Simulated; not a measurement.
# Co2F6, r2SCAN: a self-consistent calculation at fixed positions

Program: an electronic-structure code (development build), plane waves with its own PAW datasets. The cell is a known structure type with other elements put in, at an estimated volume. It was generated, and needn't be a real material.

## Input

Lengths are in Å, energies in eV and positions fractional. Keys for the starting density, mixing and convergence are left out.

```yaml
crystal:
  lattice:
    - [2.340346, -4.053594, 0.0]
    - [-2.340346, 1.351195, 4.450284]
    - [-2.340346, -4.053594, 0.0]
  atoms:
    - { symbol: Co, position: [0.0, 0.0, 0.0], spin: 3.0 }
    - { symbol: Co, position: [0.0, 0.5, 0.5], spin: 3.0 }
    - { symbol: F, position: [0.8441, 0.25, 0.9059] }
    - { symbol: F, position: [0.1559, 0.25, 0.25] }
    - { symbol: F, position: [0.5, 0.25, 0.5941] }
    - { symbol: F, position: [0.1559, 0.75, 0.0941] }
    - { symbol: F, position: [0.8441, 0.75, 0.75] }
    - { symbol: F, position: [0.5, 0.75, 0.4059] }
kpoints:
  mp_grid: { grid: [5, 4, 5], shift: [0.0, 0.0, 0.0] }
magnetization:
  spin_polarized: true
scf:
  occupations: { method: fermi_dirac }
hamiltonian:
  pseudopotentials: { kind: paw }
  xc: r2scan
basis:
  ecutwfc: 500
```

## Result

- Free energy: -15121.2938 eV per cell, -1890.1617 eV per atom (its zero depends on the PAW datasets)
- Energy extrapolated to zero smearing: -15121.2860 eV per cell
- Valence electrons: 76
- k-points at the start of the run: 51 (the crystal's symmetry wasn't imposed)
- Spin: collinear
- Total spin moment of the cell: about 0.0 μB

Electrons near each atom are the smooth valence density's integral over a sphere (radii in Å: Co 1.39, F 0.96). The spheres may overlap, only waves up to 11 Å⁻¹ are summed, and the values aren't ionic charges. The spin moments are the program's own, from other spheres that don't overlap.

| Atom | Electrons | Spin moment, μB |
|---|---|---|
| Co 1 | 17.19 | -3.03 |
| Co 2 | 17.20 | 3.03 |
| F 3 | 6.76 | -0.03 |
| F 4 | 6.76 | 0.03 |
| F 5 | 6.76 | 0.00 |
| F 6 | 6.76 | -0.03 |
| F 7 | 6.76 | 0.03 |
| F 8 | 6.76 | 0.00 |

Long-wave Fourier components of the smooth valence density, as its integral over the cell times exp(-iG·r), in electrons:

| h k l | d, Å | Re | Im |
|---|---|---|---|
| 0 0 1 | 3.879 | 0.02 | 0.00 |
| 1 0 1 | 3.879 | -0.02 | 0.00 |
| 0 1 1 | 3.465 | 27.3 | 0.00 |
| 1 0 0 | 3.465 | 27.2 | 0.00 |
| 1 -1 1 | 3.465 | 27.3 | 0.00 |
| 1 1 1 | 2.577 | 21.4 | 0.00 |
| 1 -2 0 | 2.577 | 21.4 | 0.00 |
| 0 1 -1 | 2.577 | 21.4 | 0.00 |
| 1 -1 -1 | 2.340 | 7.39 | 0.00 |
| 1 0 2 | 2.340 | 7.46 | 0.00 |
| 2 -1 1 | 2.340 | 7.39 | 0.00 |
| 0 2 1 | 2.230 | -0.13 | 0.00 |
| 1 -2 1 | 2.230 | 0.13 | 0.00 |
| 0 2 0 | 2.225 | -5.98 | 0.00 |

This state isn't known to be the ground state.
